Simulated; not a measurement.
# Ni3NbS4, LDA with spin-orbit coupling: a self-consistent calculation at fixed positions

Program: an electronic-structure code (development build), plane waves with its own PAW datasets. The cell is a known structure type with other elements put in, then strained and with its atoms displaced. It was generated, and needn't be a real material.

## Input

Lengths are in Å, energies in eV and positions fractional. Keys for the starting density, mixing and convergence are left out.

```yaml
crystal:
  lattice:
    - [5.693697, 0.119039, -0.117178]
    - [0.119039, 5.151247, 0.141992]
    - [-0.117178, 0.141992, 5.60835]
  atoms:
    - { symbol: Ni, position: [0.515354, 0.989878, 0.002402], spin: 2, spin_axis: [-0.02088, 0.0253, 0.99946] }
    - { symbol: Ni, position: [0.98223, 0.504258, 0.006888], spin: 2, spin_axis: [-0.02088, 0.0253, 0.99946] }
    - { symbol: Ni, position: [0.026984, 0.970438, 0.490873], spin: 2, spin_axis: [-0.02088, 0.0253, 0.99946] }
    - { symbol: Nb, position: [0.002937, 0.983003, 0.008181], spin: 1, spin_axis: [-0.02088, 0.0253, 0.99946] }
    - { symbol: S, position: [0.234378, 0.235187, 0.228812] }
    - { symbol: S, position: [0.235042, 0.734778, 0.752336] }
    - { symbol: S, position: [0.768504, 0.75536, 0.255155] }
    - { symbol: S, position: [0.740241, 0.228455, 0.763479] }
kpoints:
  mp_grid: { grid: [3, 4, 3], shift: [0.5, 0.5, 0.0] }
magnetization:
  noncollinear: true
  spin_orbit: true
scf:
  occupations: { method: fermi_dirac }
hamiltonian:
  pseudopotentials: { kind: paw_fr }
  xc: lda
basis:
  ecutwfc: 420
```

## Result

- Free energy: -25246.2271 eV per cell, -3155.7784 eV per atom (its zero depends on the PAW datasets)
- Energy extrapolated to zero smearing: -25246.0930 eV per cell
- Valence electrons: 91
- k-points at the start of the run: 36
- Spin: spinor wavefunctions, with every site's spin moment under 0.01 μB

Electrons near each atom are the smooth valence density's integral over a sphere (radii in Å: Ni 1.38, Nb 1.40, S 1.32). The spheres may overlap, only waves up to 11 Å⁻¹ are summed, and the values aren't ionic charges.

| Atom | Electrons |
|---|---|
| Ni 1 | 17.64 |
| Ni 2 | 17.86 |
| Ni 3 | 17.77 |
| Nb 4 | 11.95 |
| S 5 | 5.46 |
| S 6 | 5.42 |
| S 7 | 5.51 |
| S 8 | 5.39 |

Long-wave Fourier components of the smooth valence density, as its integral over the cell times exp(-iG·r), in electrons:

| h k l | d, Å | Re | Im |
|---|---|---|---|
| 1 0 0 | 5.685 | 27.9 | 0.46 |
| 0 0 1 | 5.598 | 27.8 | -2.40 |
| 0 1 0 | 5.142 | 26.6 | 5.56 |
| 1 0 -1 | 4.078 | -6.08 | 7.70 |
| 1 0 1 | 3.905 | -6.23 | 2.81 |
| 1 1 0 | 3.903 | -6.41 | 1.52 |
| 0 1 1 | 3.894 | -5.89 | -2.54 |
| 1 -1 0 | 3.730 | -7.17 | -5.90 |
| 0 1 -1 | 3.689 | -6.48 | -0.19 |
| 1 1 1 | 3.219 | -35.9 | 10.6 |
| 1 -1 -1 | 3.206 | -32.7 | 16.0 |
| 1 1 -1 | 3.185 | -33.4 | -11.0 |
| 1 -1 1 | 3.011 | -33.6 | -6.33 |
| 2 0 0 | 2.843 | 35.6 | -4.94 |

This state isn't known to be the ground state.
